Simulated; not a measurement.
# Pb2Ca2Ge2, PBE: a self-consistent calculation at fixed positions

Program: an electronic-structure code (development build), plane waves with its own PAW datasets. The cell is a known structure type with other elements put in, then strained and with its atoms displaced. It was generated, and needn't be a real material.

## Input

Lengths are in Å, energies in eV and positions fractional. Keys for the starting density, mixing and convergence are left out.

```yaml
crystal:
  lattice:
    - [4.556827, -0.1636, 0.032765]
    - [-0.1636, 4.584117, -0.064374]
    - [0.056313, -0.110639, 8.080241]
  atoms:
    - { symbol: Pb, position: [0.002055, 0.022302, 0.99872] }
    - { symbol: Pb, position: [0.495652, 0.472443, 0.009218] }
    - { symbol: Ca, position: [0.491061, 0.013504, 0.662215] }
    - { symbol: Ca, position: [0.982519, 0.473892, 0.346392] }
    - { symbol: Ge, position: [0.502456, 0.0097, 0.228639] }
    - { symbol: Ge, position: [0.009391, 0.481935, 0.796238] }
kpoints:
  mp_grid: { grid: [4, 4, 3], shift: [0.0, 0.0, 0.0] }
magnetization:
  spin_polarized: false
scf:
  occupations: { method: fermi_dirac, width: 0.0503 }
  lower_state_search: "off"
hamiltonian:
  pseudopotentials: { kind: paw }
  xc: pbe
basis:
  ecutwfc: 420
```

## Result

- Free energy: -36036.3972 eV per cell, -6006.0662 eV per atom (its zero depends on the PAW datasets)
- Energy extrapolated to zero smearing: -36036.3856 eV per cell
- Valence electrons: 76
- k-points at the start of the run: 26
- Spin: not polarised

Electrons near each atom are the smooth valence density's integral over a sphere (radii in Å: Pb 1.40, Ca 1.40, Ge 1.40). The spheres may overlap, only waves up to 11 Å⁻¹ are summed, and the values aren't ionic charges.

| Atom | Electrons |
|---|---|
| Pb 1 | 12.20 |
| Pb 2 | 12.18 |
| Ca 3 | 8.34 |
| Ca 4 | 8.33 |
| Ge 5 | 12.83 |
| Ge 6 | 12.89 |

Long-wave Fourier components of the smooth valence density, as its integral over the cell times exp(-iG·r), in electrons:

| h k l | d, Å | Re | Im |
|---|---|---|---|
| 0 0 1 | 8.077 | 21.0 | -0.81 |
| 0 1 0 | 4.574 | 0.19 | -7.12 |
| 1 0 0 | 4.548 | -0.06 | -0.53 |
| 0 0 2 | 4.039 | -6.53 | 2.54 |
| 0 1 -1 | 4.027 | -1.38 | 7.31 |
| 1 0 1 | 3.985 | 3.16 | 10.3 |
| 1 0 -1 | 3.942 | -0.31 | -11.8 |
| 0 1 1 | 3.935 | -1.31 | -12.2 |
| 1 -1 0 | 3.346 | -15.8 | 0.62 |
| 1 -1 1 | 3.124 | 16.3 | 0.46 |
| 1 1 0 | 3.116 | -15.5 | -0.80 |
| 0 1 -2 | 3.069 | -2.53 | 16.9 |
| 1 -1 -1 | 3.060 | 18.3 | 0.58 |
| 1 0 2 | 3.039 | 1.34 | 19.1 |

This state isn't known to be the ground state.
